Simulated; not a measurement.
# Mg2Zn2Ag4, a composed functional: a self-consistent calculation at fixed positions

Program: an electronic-structure code (development build), plane waves with its own PAW datasets. The cell is strained, with displaced atoms. It was generated, and needn't be a real material.

## Input

Lengths are in Å, energies in eV and positions fractional. Keys for the starting density, mixing and convergence are left out.

```yaml
crystal:
  lattice:
    - [-3.218148, 0.038658, 3.204773]
    - [3.225069, -0.012121, 3.211694]
    - [-0.050779, 6.378367, 0.026538]
  atoms:
    - { symbol: Mg, position: [0.907709, 0.004, 0.005204] }
    - { symbol: Mg, position: [0.512157, 0.513199, 0.535741] }
    - { symbol: Zn, position: [0.985069, 0.993363, 0.475237] }
    - { symbol: Zn, position: [0.469924, 0.505762, 0.997119] }
    - { symbol: Ag, position: [0.02029, 0.485905, 0.236674] }
    - { symbol: Ag, position: [0.533034, 0.920764, 0.745066] }
    - { symbol: Ag, position: [0.998946, 0.558125, 0.747038] }
    - { symbol: Ag, position: [0.50346, 0.969178, 0.273839] }
kpoints:
  mp_grid: { grid: [4, 4, 3], shift: [0.5, 0.0, 0.5] }
magnetization:
  spin_polarized: false
scf:
  occupations: { method: fermi_dirac }
  lower_state_search: "off"
hamiltonian:
  pseudopotentials: { kind: paw }
  xc: { exchange: r2scan, correlation: pbesol }
basis:
  ecutwfc: 500
```

## Result

- Free energy: -40967.0396 eV per cell, -5120.8799 eV per atom (its zero depends on the PAW datasets)
- Energy extrapolated to zero smearing: -40967.0086 eV per cell
- Valence electrons: 120
- k-points at the start of the run: 24
- Spin: not polarised

Electrons near each atom are the smooth valence density's integral over a sphere (radii in Å: Mg 1.40, Zn 1.40, Ag 1.40). The spheres may overlap, only waves up to 11 Å⁻¹ are summed, and the values aren't ionic charges.

| Atom | Electrons |
|---|---|
| Mg 1 | 9.19 |
| Mg 2 | 9.27 |
| Zn 3 | 11.33 |
| Zn 4 | 11.33 |
| Ag 5 | 18.19 |
| Ag 6 | 18.38 |
| Ag 7 | 18.27 |
| Ag 8 | 18.23 |

Long-wave Fourier components of the smooth valence density, as its integral over the cell times exp(-iG·r), in electrons:

| h k l | d, Å | Re | Im |
|---|---|---|---|
| 0 0 1 | 6.378 | -1.63 | 0.45 |
| 0 1 0 | 4.551 | -1.10 | 16.1 |
| 1 0 0 | 4.541 | -0.99 | 5.95 |
| 1 0 1 | 3.729 | -5.39 | -2.50 |
| 0 1 -1 | 3.714 | 3.85 | 2.39 |
| 0 1 1 | 3.696 | -17.5 | -5.81 |
| 1 0 -1 | 3.670 | 3.44 | 3.99 |
| 1 -1 0 | 3.221 | -17.8 | 16.2 |
| 1 1 0 | 3.208 | -20.7 | 4.34 |
| 0 0 2 | 3.189 | -21.1 | -0.29 |
| 1 -1 1 | 2.894 | 2.01 | 8.32 |
| 1 1 1 | 2.876 | -1.25 | 6.48 |
| 1 -1 -1 | 2.857 | -1.77 | 1.69 |
| 1 1 -1 | 2.856 | 2.48 | 4.14 |

This state isn't known to be the ground state.
